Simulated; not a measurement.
# Ni2O4Zr2Br2, r2SCAN: a self-consistent calculation at fixed positions

Program: an electronic-structure code (development build), plane waves with its own PAW datasets. The cell is a stack of two films. It was generated, and needn't be a real material.

## Input

Lengths are in Å, energies in eV and positions fractional. Keys for the starting density, mixing and convergence are left out.

```yaml
crystal:
  lattice:
    - [3.291144, 0.021491, 0.027404]
    - [-0.737219, -3.156359, -0.010556]
    - [0.112138, 0.01993, 13.462556]
  atoms:
    - { symbol: Ni, position: [0.825688, 0.555466, 0.034353], spin: 2.0 }
    - { symbol: Ni, position: [0.405357, 0.792515, 0.135347], spin: -2.0 }
    - { symbol: O, position: [0.064735, 0.138588, 0.109366], spin: 0.0 }
    - { symbol: O, position: [0.767999, 0.496274, 0.198383], spin: 0.0 }
    - { symbol: Zr, position: [0.001085, 0.760036, 0.43453], spin: 0.0 }
    - { symbol: Zr, position: [0.378284, 0.205499, 0.919215], spin: 0.0 }
    - { symbol: O, position: [0.402867, 0.83893, 0.311269], spin: 0.0 }
    - { symbol: O, position: [0.872525, 0.242496, 0.30772], spin: 0.0 }
    - { symbol: Br, position: [0.994244, 0.743981, 0.752964], spin: 0.0 }
    - { symbol: Br, position: [0.46738, 0.3156, 0.565377], spin: 0.0 }
kpoints:
  mp_grid: { grid: [6, 6, 2], shift: [0.0, 0.5, 0.5] }
magnetization:
  spin_polarized: true
scf:
  occupations: { method: fermi_dirac, width: 0.0926 }
hamiltonian:
  pseudopotentials: { kind: paw }
  xc: r2scan
basis:
  ecutwfc: 500
```

## Result

- Free energy: -27933.1696 eV per cell, -2793.3170 eV per atom (its zero depends on the PAW datasets)
- Energy extrapolated to zero smearing: -27933.0884 eV per cell
- Valence electrons: 98
- k-points at the start of the run: 36
- Spin: collinear
- Total spin moment of the cell: about -1.9 μB

Electrons near each atom are the smooth valence density's integral over a sphere (radii in Å: Ni 1.38, O 0.95, Zr 1.40, Br 1.40). The spheres may overlap, only waves up to 11 Å⁻¹ are summed, and the values aren't ionic charges. The spin moments are the program's own, from other spheres that don't overlap.

| Atom | Electrons | Spin moment, μB |
|---|---|---|
| Ni 1 | 18.26 | -0.09 |
| Ni 2 | 18.22 | -1.10 |
| O 3 | 5.69 | -0.23 |
| O 4 | 5.50 | -0.43 |
| Zr 5 | 10.09 | 0.00 |
| Zr 6 | 10.03 | 0.02 |
| O 7 | 5.50 | -0.03 |
| O 8 | 5.43 | -0.01 |
| Br 9 | 6.16 | 0.00 |
| Br 10 | 6.28 | 0.00 |

Long-wave Fourier components of the smooth valence density, as its integral over the cell times exp(-iG·r), in electrons:

| h k l | d, Å | Re | Im |
|---|---|---|---|
| 0 0 1 | 13.461 | 24.7 | -27.1 |
| 0 0 2 | 6.731 | 11.7 | -13.1 |
| 0 0 3 | 4.487 | -1.69 | -15.0 |
| 0 0 4 | 3.365 | -6.72 | -4.76 |
| 1 0 0 | 3.200 | 0.93 | 3.00 |
| 0 1 0 | 3.151 | -7.77 | 14.5 |
| 1 0 1 | 3.124 | -1.79 | 5.79 |
| 1 0 -1 | 3.102 | -6.93 | 1.85 |
| 0 1 -1 | 3.070 | -19.5 | 2.76 |
| 0 1 1 | 3.067 | 3.02 | 3.00 |
| 1 0 2 | 2.907 | 5.90 | 11.7 |
| 1 0 -2 | 2.873 | 3.74 | -1.40 |
| 0 1 -2 | 2.857 | -19.4 | -6.41 |
| 0 1 2 | 2.851 | 0.75 | 4.72 |

This state isn't known to be the ground state.
